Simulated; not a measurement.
# Ge2H8, r2SCAN: a self-consistent calculation at fixed positions

Program: an electronic-structure code (development build), plane waves with its own PAW datasets. The cell is a known structure type with other elements put in, at an estimated volume. It was generated, and needn't be a real material.

## Input

Lengths are in Å, energies in eV and positions fractional. Keys for the starting density, mixing and convergence are left out.

```yaml
crystal:
  lattice:
    - [0.0, 4.238761, 0.0]
    - [4.135967, -2.119381, 0.0]
    - [-0.142792, 2.119381, -7.119199]
  atoms:
    - { symbol: Ge, position: [0.9258, 0.75, 0.75] }
    - { symbol: Ge, position: [0.0742, 0.25, 0.25] }
    - { symbol: H, position: [0.9698, 0.4509, 0.8035] }
    - { symbol: H, position: [0.3224, 0.0491, 0.6965] }
    - { symbol: H, position: [0.0302, 0.5491, 0.1965] }
    - { symbol: H, position: [0.6776, 0.9509, 0.3035] }
    - { symbol: H, position: [0.7493, 0.6467, 0.5765] }
    - { symbol: H, position: [0.6791, 0.8533, 0.9235] }
    - { symbol: H, position: [0.2507, 0.3533, 0.4235] }
    - { symbol: H, position: [0.3209, 0.1467, 0.0765] }
kpoints:
  mp_grid: { grid: [5, 4, 3], shift: [0.5, 0.5, 0.5] }
magnetization:
  spin_polarized: false
scf:
  occupations: { method: fermi_dirac }
  lower_state_search: "off"
hamiltonian:
  pseudopotentials: { kind: paw }
  xc: r2scan
basis:
  ecutwfc: 500
```

## Result

- Free energy: -8732.0600 eV per cell, -873.2060 eV per atom (its zero depends on the PAW datasets)
- Energy extrapolated to zero smearing: -8732.0600 eV per cell
- Valence electrons: 36
- k-points at the start of the run: 30
- Spin: not polarised

Electrons near each atom are the smooth valence density's integral over a sphere (radii in Å: Ge 1.40, H 0.66). The spheres may overlap, only waves up to 11 Å⁻¹ are summed, and the values aren't ionic charges.

| Atom | Electrons |
|---|---|
| Ge 1 | 13.37 |
| Ge 2 | 13.37 |
| H 3 | 0.66 |
| H 4 | 0.66 |
| H 5 | 0.66 |
| H 6 | 0.66 |
| H 7 | 0.66 |
| H 8 | 0.66 |
| H 9 | 0.66 |
| H 10 | 0.66 |

Long-wave Fourier components of the smooth valence density, as the integral over the cell of the density times exp(-iG·r), in electrons:

| h k l | d, Å | Re | Im |
|---|---|---|---|
| 1 0 0 | 3.655 | 19.2 | 0.00 |
| 1 -1 1 | 3.655 | 19.2 | 0.00 |
| 1 0 1 | 3.638 | -9.74 | 0.00 |
| 1 -1 0 | 3.638 | 9.74 | 0.00 |
| 0 1 -1 | 3.607 | 22.1 | 0.00 |
| 0 0 2 | 3.560 | -21.7 | 0.00 |
| 0 1 1 | 3.545 | -20.7 | 0.00 |
| 1 0 -1 | 2.966 | 9.01 | 0.00 |
| 1 -1 2 | 2.966 | -9.01 | 0.00 |
| 1 0 2 | 2.940 | -18.8 | 0.00 |
| 1 -1 -1 | 2.940 | -18.8 | 0.00 |
| 1 1 0 | 2.287 | -11.0 | 0.00 |
| 1 -2 1 | 2.287 | 11.0 | 0.00 |
| 1 0 -2 | 2.283 | -14.5 | 0.00 |

This state isn't known to be the ground state.
